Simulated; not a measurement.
# In2N2, PBE: a self-consistent calculation at fixed positions

Program: an electronic-structure code (development build), plane waves with its own PAW datasets. The cell is strained, with displaced atoms. It was generated, and needn't be a real material.

## Input

Lengths are in Å, energies in eV and positions fractional. Keys for the starting density, mixing and convergence are left out.

```yaml
crystal:
  lattice:
    - [3.618501, -5.5e-05, 0.000925]
    - [-1.809298, 3.149835, -0.004203]
    - [0.001491, -0.00696, 5.846291]
  atoms:
    - { symbol: In, position: [0.34433, 0.684095, 0.99325] }
    - { symbol: In, position: [0.657887, 0.337141, 0.503401] }
    - { symbol: "N", position: [0.305113, 0.667578, 0.383233] }
    - { symbol: "N", position: [0.661751, 0.336518, 0.88343] }
kpoints:
  mp_grid: { grid: [6, 6, 3], shift: [0.0, 0.5, 0.0] }
magnetization:
  spin_polarized: false
scf:
  occupations: { method: fermi_dirac }
  lower_state_search: "off"
hamiltonian:
  pseudopotentials: { kind: paw }
  xc: pbe
basis:
  ecutwfc: 420
```

## Result

- Free energy: -11963.1533 eV per cell, -2990.7883 eV per atom (its zero depends on the PAW datasets)
- Energy extrapolated to zero smearing: -11963.1521 eV per cell
- Valence electrons: 36
- k-points at the start of the run: 54
- Spin: not polarised

Electrons near each atom are the smooth valence density's integral over a sphere (radii in Å: In 1.40, N 1.02). The spheres may overlap, only waves up to 11 Å⁻¹ are summed, and the values aren't ionic charges.

| Atom | Electrons |
|---|---|
| In 1 | 11.58 |
| In 2 | 11.59 |
| N 3 | 4.75 |
| N 4 | 4.79 |

Long-wave Fourier components of the smooth valence density, as the integral over the cell of the density times exp(-iG·r), in electrons:

| h k l | d, Å | Re | Im |
|---|---|---|---|
| 0 0 1 | 5.846 | -0.02 | 0.68 |
| 0 1 0 | 3.150 | -10.9 | 0.52 |
| 1 -1 0 | 3.138 | -11.6 | -0.94 |
| 1 0 0 | 3.138 | -11.8 | -0.28 |
| 0 0 2 | 2.923 | 15.4 | 7.11 |
| 0 1 -1 | 2.776 | -2.83 | 8.54 |
| 0 1 1 | 2.770 | 4.37 | 8.03 |
| 1 -1 1 | 2.767 | 3.18 | 8.49 |
| 1 0 -1 | 2.765 | 3.23 | -6.73 |
| 1 0 1 | 2.764 | -4.27 | -8.04 |
| 1 -1 -1 | 2.763 | -3.73 | 8.10 |
| 0 1 -2 | 2.145 | -4.51 | 2.65 |
| 1 -1 2 | 2.141 | -5.65 | -2.96 |
| 0 1 2 | 2.140 | -5.75 | -2.00 |

This state isn't known to be the ground state.
